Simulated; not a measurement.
# P4N10, BLYP: a self-consistent calculation at fixed positions

Program: an electronic-structure code (development build), plane waves with its own PAW datasets. The cell is a known structure type with other elements put in, then strained and with its atoms displaced. It was generated, and needn't be a real material.

## Input

Lengths are in Å, energies in eV and positions fractional. Keys for the starting density, mixing and convergence are left out.

```yaml
crystal:
  lattice:
    - [0.040334, 3.891698, 2.525091]
    - [0.029437, -4.038457, 2.751292]
    - [8.175204, 0.084333, -2.530096]
  atoms:
    - { symbol: P, position: [0.352694, 0.997717, 0.350884] }
    - { symbol: P, position: [0.665644, 0.988468, 0.652929] }
    - { symbol: P, position: [0.733885, 0.903281, 0.148897] }
    - { symbol: P, position: [0.751165, 0.572666, 0.848892] }
    - { symbol: "N", position: [0.499768, 0.322608, 0.38582] }
    - { symbol: "N", position: [0.955558, 0.12801, 0.609372] }
    - { symbol: "N", position: [0.88599, 0.209051, 0.119746] }
    - { symbol: "N", position: [0.095153, 0.769309, 0.889228] }
    - { symbol: "N", position: [0.439558, 0.829963, 0.227504] }
    - { symbol: "N", position: [0.590656, 0.238162, 0.779666] }
    - { symbol: "N", position: [0.971258, 0.834966, 0.270741] }
    - { symbol: "N", position: [0.571433, 0.709301, 0.73174] }
    - { symbol: "N", position: [0.354645, 0.867725, 0.498049] }
    - { symbol: "N", position: [0.634874, 0.641378, 0.013902] }
kpoints:
  mp_grid: { grid: [4, 4, 3], shift: [0.0, 0.0, 0.0] }
magnetization:
  spin_polarized: false
scf:
  occupations: { method: fermi_dirac }
  lower_state_search: "off"
hamiltonian:
  pseudopotentials: { kind: paw }
  xc: blyp
basis:
  ecutwfc: 420
```

## Result

- Free energy: -6869.1948 eV per cell, -490.6568 eV per atom (its zero depends on the PAW datasets)
- Energy extrapolated to zero smearing: -6868.9976 eV per cell
- Valence electrons: 70
- k-points at the start of the run: 26
- Spin: not polarised

Electrons near each atom are the smooth valence density's integral over a sphere (radii in Å: P 1.39, N 1.02). The spheres may overlap, only waves up to 11 Å⁻¹ are summed, and the values aren't ionic charges.

| Atom | Electrons |
|---|---|
| P 1 | 9.92 |
| P 2 | 8.74 |
| P 3 | 9.58 |
| P 4 | 9.12 |
| N 5 | 4.99 |
| N 6 | 5.08 |
| N 7 | 4.91 |
| N 8 | 4.92 |
| N 9 | 5.54 |
| N 10 | 5.33 |
| N 11 | 5.19 |
| N 12 | 5.26 |
| N 13 | 5.27 |
| N 14 | 5.42 |

Long-wave Fourier components of the smooth valence density, as its integral over the cell times exp(-iG·r), in electrons:

| h k l | d, Å | Re | Im |
|---|---|---|---|
| 0 0 1 | 8.208 | 0.25 | -0.72 |
| 0 1 0 | 4.368 | 11.6 | 9.81 |
| 0 1 -1 | 4.322 | -10.0 | 11.7 |
| 1 0 0 | 4.163 | -9.07 | 10.0 |
| 1 0 -1 | 4.115 | 10.4 | 9.81 |
| 0 0 2 | 4.104 | -8.40 | -0.15 |
| 1 -1 0 | 3.960 | -0.57 | -0.57 |
| 1 -1 1 | 3.572 | 3.38 | 0.72 |
| 1 -1 -1 | 3.562 | 3.44 | -0.64 |
| 0 1 1 | 3.514 | -5.34 | 0.41 |
| 0 1 -2 | 3.444 | -0.03 | 5.27 |
| 1 0 1 | 3.409 | -0.26 | 6.20 |
| 1 0 -2 | 3.332 | -5.18 | 0.89 |
| 1 -1 2 | 2.855 | 19.6 | -1.08 |

This state isn't known to be the ground state.
